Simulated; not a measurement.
# YbS2Pd, a composed functional: a self-consistent calculation at fixed positions

Program: an electronic-structure code (development build), plane waves with its own PAW datasets. The cell is a known structure type with other elements put in, then strained and with its atoms displaced. It was generated, and needn't be a real material.

## Input

Lengths are in Å, energies in eV and positions fractional. Keys for the starting density, mixing and convergence are left out.

```yaml
crystal:
  lattice:
    - [1.733577, 3.239555, -0.002188]
    - [-1.897008, 3.333913, 0.124679]
    - [-0.186233, -2.056974, 6.386937]
  atoms:
    - { symbol: Yb, position: [0.483953, 0.528041, 0.502893], spin: 1.0 }
    - { symbol: S, position: [0.254618, 0.194296, 0.6776], spin: 0.0 }
    - { symbol: S, position: [0.76958, 0.768456, 0.297329], spin: 0.0 }
    - { symbol: Pd, position: [0.964666, 0.006037, 0.991982], spin: 1.0 }
kpoints:
  mp_grid: { grid: [6, 6, 3], shift: [0, 0, 0] }
magnetization:
  spin_polarized: true
scf:
  occupations: { method: fermi_dirac, width: 0.0311 }
hamiltonian:
  pseudopotentials: { kind: paw }
  xc:
    exchange: pbe
    correlation: pbe
    exx: { coeff: 0.21, omega: 0.326 }
basis:
  ecutwfc: 420
```

## Result

- Free energy: -22576.1521 eV per cell, -5644.0380 eV per atom (its zero depends on the PAW datasets)
- Energy extrapolated to zero smearing: -22576.1518 eV per cell
- Valence electrons: 54
- k-points at the start of the run: 56
- Spin: collinear
- Total spin moment of the cell: about 0.0 μB

Electrons near each atom are the smooth valence density's integral over a sphere (radii in Å: Yb 1.40, S 1.32, Pd 1.40). The spheres may overlap, only waves up to 11 Å⁻¹ are summed, and the values aren't ionic charges. The spin moments are the program's own, from other spheres that don't overlap.

| Atom | Electrons | Spin moment, μB |
|---|---|---|
| Yb 1 | 22.46 | -0.89 |
| S 2 | 5.67 | 0.07 |
| S 3 | 5.57 | 0.07 |
| Pd 4 | 16.86 | 0.70 |

Long-wave Fourier components of the smooth valence density, as its integral over the cell times exp(-iG·r), in electrons:

| h k l | d, Å | Re | Im |
|---|---|---|---|
| 0 0 1 | 6.412 | -9.12 | 0.90 |
| 0 1 0 | 3.236 | -3.10 | 2.68 |
| 1 1 -1 | 3.216 | -4.18 | 2.61 |
| 0 0 2 | 3.206 | 24.9 | -0.06 |
| 1 1 0 | 3.142 | 23.0 | 0.73 |
| 1 0 0 | 3.046 | -4.51 | 0.91 |
| 0 1 -1 | 2.995 | 22.4 | -3.82 |
| 1 0 -1 | 2.994 | 22.7 | 4.73 |
| 0 1 1 | 2.793 | 29.9 | -2.12 |
| 1 1 -2 | 2.666 | 29.4 | -0.14 |
| 1 0 1 | 2.559 | 27.9 | 3.97 |
| 1 1 1 | 2.543 | -2.31 | 4.01 |
| 1 0 -2 | 2.470 | -2.19 | -1.33 |
| 0 1 -2 | 2.383 | -2.68 | 0.59 |

This state isn't known to be the ground state.
